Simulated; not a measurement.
# SrPdSb3, r2SCAN: a self-consistent calculation at fixed positions

Program: an electronic-structure code (development build), plane waves with its own PAW datasets. The cell is a known structure type with other elements put in, at an estimated volume. It was generated, and needn't be a real material.

## Input

Lengths are in Å, energies in eV and positions fractional. Keys for the starting density, mixing and convergence are left out.

```yaml
crystal:
  lattice:
    - [0.0, 4.858483, 0.0]
    - [4.858483, 0.0, 0.0]
    - [2.429241, 2.429241, -5.695278]
  atoms:
    - { symbol: Sr, position: [0.0, 0.0, 0.0] }
    - { symbol: Pd, position: [0.642, 0.642, 0.716] }
    - { symbol: Sb, position: [0.745, 0.245, 0.51] }
    - { symbol: Sb, position: [0.245, 0.745, 0.51] }
    - { symbol: Sb, position: [0.409, 0.409, 0.182] }
kpoints:
  mp_grid: { grid: [4, 4, 3], shift: [0.5, 0.5, 0.5] }
magnetization:
  spin_polarized: false
scf:
  occupations: { method: fermi_dirac, width: 0.0119 }
  lower_state_search: "off"
hamiltonian:
  pseudopotentials: { kind: paw }
  xc: r2scan
basis:
  ecutwfc: 500
```

## Result

- Free energy: -30040.6232 eV per cell, -6008.1246 eV per atom (its zero depends on the PAW datasets)
- Energy extrapolated to zero smearing: -30040.6221 eV per cell
- Valence electrons: 73
- k-points at the start of the run: 16
- Spin: not polarised

Electrons near each atom are the smooth valence density's integral over a sphere (radii in Å: Sr 1.40, Pd 1.40, Sb 1.40). The spheres may overlap, only waves up to 11 Å⁻¹ are summed, and the values aren't ionic charges.

| Atom | Electrons |
|---|---|
| Sr 1 | 7.97 |
| Pd 2 | 17.44 |
| Sb 3 | 13.09 |
| Sb 4 | 13.09 |
| Sb 5 | 13.16 |

Long-wave Fourier components of the smooth valence density, as its integral over the cell times exp(-iG·r), in electrons:

| h k l | d, Å | Re | Im |
|---|---|---|---|
| 0 0 1 | 5.695 | -15.7 | 5.58 |
| 0 1 0 | 4.469 | -12.4 | 5.20 |
| 1 0 0 | 4.469 | -12.4 | 5.20 |
| 0 1 1 | 4.469 | -12.4 | -5.20 |
| 1 0 1 | 4.469 | -12.4 | -5.20 |
| 1 1 1 | 3.436 | 8.30 | 0.00 |
| 1 -1 0 | 3.436 | 8.30 | 0.00 |
| 0 1 -1 | 2.992 | 16.2 | -3.57 |
| 1 0 -1 | 2.992 | 16.2 | -3.57 |
| 0 1 2 | 2.992 | 16.2 | 3.57 |
| 1 0 2 | 2.992 | 16.2 | 3.57 |
| 1 1 0 | 2.942 | 23.0 | -2.23 |
| 1 1 2 | 2.942 | 23.0 | 2.24 |
| 1 -1 1 | 2.942 | 23.0 | 2.23 |

This state isn't known to be the ground state.
